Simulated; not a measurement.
# IrSi2, a composed functional: a self-consistent calculation at fixed positions

Program: an electronic-structure code (development build), plane waves with its own PAW datasets. The system is an isolated atom, molecule or cluster in a periodic box.

## Input

Lengths are in Å, energies in eV and positions fractional. Keys for the starting density, mixing and convergence are left out.

```yaml
crystal:
  lattice:
    - [14.685977, 0.0, 0.0]
    - [0.0, 14.685977, 0.0]
    - [0.0, 0.0, 14.685977]
  atoms:
    - { symbol: Ir, position: [0.5, 0.5, 0.5] }
    - { symbol: Si, position: [0.42714824, 0.607918824, 0.59698175] }
    - { symbol: Si, position: [0.42714824, 0.392081176, 0.59698175] }
kpoints:
  mp_grid: { grid: [1, 1, 1], shift: [0, 0, 0] }
magnetization:
  spin_polarized: false
scf:
  occupations: { method: fermi_dirac, width: 0.0363 }
hamiltonian:
  pseudopotentials: { kind: paw }
  xc:
    exchange: hjs_pbesol
    correlation: pbesol
    exx: { coeff: 0.197, omega: 0.161 }
basis:
  ecutwfc: 420
```

## Result

- Free energy: -13069.7374 eV per cell, -4356.5791 eV per atom (its zero depends on the PAW datasets)
- Valence electrons: 25
- k-points at the start of the run: 1
- Spin: not polarised

Electrons near each atom are the smooth valence density's integral over a sphere (radii in Å: Ir 1.40, Si 1.40). The spheres may overlap, only waves up to 11 Å⁻¹ are summed, and the values aren't ionic charges.

| Atom | Electrons |
|---|---|
| Ir 1 | 15.81 |
| Si 2 | 2.81 |
| Si 3 | 2.81 |

Long-wave Fourier components of the smooth valence density, as its integral over the cell times exp(-iG·r), in electrons:

| h k l | d, Å | Re | Im |
|---|---|---|---|
| 0 0 1 | 14.686 | -22.8 | 4.32 |
| 0 1 0 | 14.686 | -22.5 | 0.00 |
| 1 0 0 | 14.686 | -23.4 | -3.33 |
| 0 1 1 | 10.385 | 20.8 | -3.18 |
| 0 1 -1 | 10.385 | 20.8 | 3.18 |
| 1 0 1 | 10.385 | 23.2 | -1.08 |
| 1 0 -1 | 10.385 | 19.7 | 6.23 |
| 1 1 0 | 10.385 | 21.2 | 2.46 |
| 1 -1 0 | 10.385 | 21.2 | 2.46 |
| 1 1 1 | 8.479 | -21.0 | 0.80 |
| 1 1 -1 | 8.479 | -18.4 | -4.61 |
| 1 -1 1 | 8.479 | -21.0 | 0.80 |
| 1 -1 -1 | 8.479 | -18.4 | -4.61 |
| 0 0 2 | 7.343 | 17.6 | -6.00 |

This state isn't known to be the ground state.
